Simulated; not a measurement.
# O2Sb4Ba4Ag4, PBEsol: a self-consistent calculation at fixed positions

Program: an electronic-structure code (development build), plane waves with its own PAW datasets. The cell is a known structure type with other elements put in, at an estimated volume, with no exact symmetry. It was generated, and needn't be a real material.

## Input

Lengths are in Å, energies in eV and positions fractional. Keys for the starting density, mixing and convergence are left out.

```yaml
crystal:
  lattice:
    - [4.92190727, 0.1124101, 0.14304532]
    - [-2.36360302, 3.96648709, -0.10239183]
    - [0.60862669, -0.15165892, 19.69166048]
  atoms:
    - { symbol: O, position: [0.371016, 0.684374, 0.746386] }
    - { symbol: O, position: [0.652765, 0.327977, 0.242699] }
    - { symbol: Sb, position: [0.310535, 0.674934, 0.385908] }
    - { symbol: Sb, position: [0.693951, 0.353254, 0.878664] }
    - { symbol: Sb, position: [0.315135, 0.62907, 0.109343] }
    - { symbol: Sb, position: [0.642072, 0.348124, 0.612191] }
    - { symbol: Ba, position: [0.993958, 0.939029, 0.240098] }
    - { symbol: Ba, position: [0.971456, 0.93344, 0.76064] }
    - { symbol: Ba, position: [0.956316, 0.000731, 0.003884] }
    - { symbol: Ba, position: [0.990662, 0.926043, 0.5145] }
    - { symbol: Ag, position: [0.360972, 0.692815, 0.641757] }
    - { symbol: Ag, position: [0.660637, 0.345287, 0.147896] }
    - { symbol: Ag, position: [0.375872, 0.734347, 0.846573] }
    - { symbol: Ag, position: [0.612479, 0.281393, 0.35488] }
kpoints:
  mp_grid: { grid: [4, 5, 1], shift: [0.0, 0.0, 0.0] }
magnetization:
  spin_polarized: false
scf:
  occupations: { method: fermi_dirac }
hamiltonian:
  pseudopotentials: { kind: paw }
  xc: pbesol
basis:
  ecutwfc: 420
```

## Result

- Free energy: -80298.0049 eV per cell, -5735.5718 eV per atom (its zero depends on the PAW datasets)
- Energy extrapolated to zero smearing: -80297.8617 eV per cell
- Valence electrons: 188
- k-points at the start of the run: 11
- Spin: not polarised

Electrons near each atom are the smooth valence density's integral over a sphere (radii in Å: O 0.95, Sb 1.40, Ba 1.40, Ag 1.40). The spheres may overlap, only waves up to 11 Å⁻¹ are summed, and the values aren't ionic charges.

| Atom | Electrons |
|---|---|
| O 1 | 5.62 |
| O 2 | 5.66 |
| Sb 3 | 13.12 |
| Sb 4 | 13.18 |
| Sb 5 | 13.16 |
| Sb 6 | 13.22 |
| Ba 7 | 7.40 |
| Ba 8 | 7.41 |
| Ba 9 | 7.35 |
| Ba 10 | 7.38 |
| Ag 11 | 18.21 |
| Ag 12 | 18.42 |
| Ag 13 | 18.32 |
| Ag 14 | 18.10 |

Long-wave Fourier components of the smooth valence density, as its integral over the cell times exp(-iG·r), in electrons:

| h k l | d, Å | Re | Im |
|---|---|---|---|
| 0 0 1 | 19.663 | -0.23 | 1.48 |
| 0 0 2 | 9.832 | -24.1 | -3.04 |
| 0 0 3 | 6.554 | -5.60 | -0.67 |
| 0 0 4 | 4.916 | -65.2 | -8.62 |
| 1 0 0 | 4.283 | -44.9 | 2.52 |
| 1 0 1 | 4.223 | 22.0 | 2.43 |
| 1 0 -1 | 4.147 | -12.1 | 8.05 |
| 1 -1 0 | 4.104 | -34.9 | -7.22 |
| 1 -1 1 | 4.066 | -24.6 | 3.55 |
| 0 1 0 | 4.019 | -28.5 | 8.48 |
| 1 0 2 | 3.990 | 14.3 | -2.77 |
| 1 -1 -1 | 3.971 | 26.6 | 4.80 |
| 0 1 -1 | 3.951 | 29.1 | -5.48 |
| 0 0 5 | 3.933 | 11.9 | -0.93 |

This state isn't known to be the ground state.
